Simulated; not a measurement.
# Ni10Sm2, r2SCAN: a self-consistent calculation at fixed positions

Program: an electronic-structure code (development build), plane waves with its own PAW datasets. The cell matches entry 1522669 of the Crystallography Open Database, at 1.033 times its volume per atom.

## Input

Lengths are in Å, energies in eV and positions fractional. Keys for the starting density, mixing and convergence are left out.

```yaml
crystal:
  lattice:
    - [9.95037553, 0.0, 0.0]
    - [-2.48759388, 4.30864199, 0.0]
    - [0.0, 0.0, 4.00279227]
  atoms:
    - { symbol: Ni, position: [0.16665, 0.6667, 0.0], spin: 2.0 }
    - { symbol: Ni, position: [0.66665, 0.6667, 0.0], spin: 2.0 }
    - { symbol: Ni, position: [0.3333, 0.3333, 0.0], spin: 2.0 }
    - { symbol: Ni, position: [0.8333, 0.3333, 0.0], spin: 2.0 }
    - { symbol: Sm, position: [0.0, 0.0, 0.0], spin: 5.0 }
    - { symbol: Sm, position: [0.5, 0.0, 0.0], spin: 5.0 }
    - { symbol: Ni, position: [0.25, 0.0, 0.5], spin: 2.0 }
    - { symbol: Ni, position: [0.75, 0.0, 0.5], spin: 2.0 }
    - { symbol: Ni, position: [0.25, 0.5, 0.5], spin: 2.0 }
    - { symbol: Ni, position: [0.75, 0.5, 0.5], spin: 2.0 }
    - { symbol: Ni, position: [0.0, 0.5, 0.5], spin: 2.0 }
    - { symbol: Ni, position: [0.5, 0.5, 0.5], spin: 2.0 }
kpoints:
  mp_grid: { grid: [2, 4, 5], shift: [0.5, 0.0, 0.0] }
magnetization:
  spin_polarized: true
scf:
  occupations: { method: fermi_dirac }
hamiltonian:
  pseudopotentials: { kind: paw }
  xc: r2scan
basis:
  ecutwfc: 500
```

## Result

- Free energy: -74971.2378 eV per cell, -6247.6031 eV per atom (its zero depends on the PAW datasets)
- Energy extrapolated to zero smearing: -74971.0071 eV per cell
- Valence electrons: 212
- k-points at the start of the run: 20 (the crystal's symmetry wasn't imposed)
- Spin: collinear

Electrons near each atom are the smooth valence density's integral over a sphere (radii in Å: Ni 1.38, Sm 1.40). The spheres may overlap, only waves up to 11 Å⁻¹ are summed, and the values aren't ionic charges. The spin moments are the program's own, from other spheres that don't overlap.

| Atom | Electrons | Spin moment, μB |
|---|---|---|
| Ni 1 | 17.80 | 0.36 |
| Ni 2 | 17.80 | 0.36 |
| Ni 3 | 17.80 | 0.36 |
| Ni 4 | 17.80 | 0.36 |
| Sm 5 | 13.77 | 5.27 |
| Sm 6 | 13.77 | 5.27 |
| Ni 7 | 17.83 | 0.48 |
| Ni 8 | 17.83 | 0.48 |
| Ni 9 | 17.83 | 0.49 |
| Ni 10 | 17.83 | 0.49 |
| Ni 11 | 17.83 | 0.49 |
| Ni 12 | 17.83 | 0.49 |

Long-wave Fourier components of the smooth valence density, as its integral over the cell times exp(-iG·r), in electrons:

| h k l | d, Å | Re | Im |
|---|---|---|---|
| 0 1 0 | 4.309 | -39.5 | 0.00 |
| 2 0 0 | 4.309 | -39.5 | -0.01 |
| 2 -1 0 | 4.309 | -39.5 | -0.01 |
| 0 0 1 | 4.003 | -8.48 | 0.00 |
| 0 1 1 | 2.933 | 17.0 | 0.00 |
| 0 1 -1 | 2.933 | 17.0 | 0.00 |
| 2 0 1 | 2.933 | 17.0 | -0.01 |
| 2 0 -1 | 2.933 | 17.0 | -0.01 |
| 2 -1 1 | 2.933 | 16.9 | -0.01 |
| 2 -1 -1 | 2.933 | 17.0 | -0.01 |
| 2 1 0 | 2.488 | 38.5 | 0.02 |
| 2 -2 0 | 2.488 | 38.5 | 0.02 |
| 4 -1 0 | 2.488 | 38.5 | 0.03 |
| 0 2 0 | 2.154 | 55.8 | 0.00 |

This state isn't known to be the ground state. An open f shell has many self-consistent states, and a run often ends in a higher one.
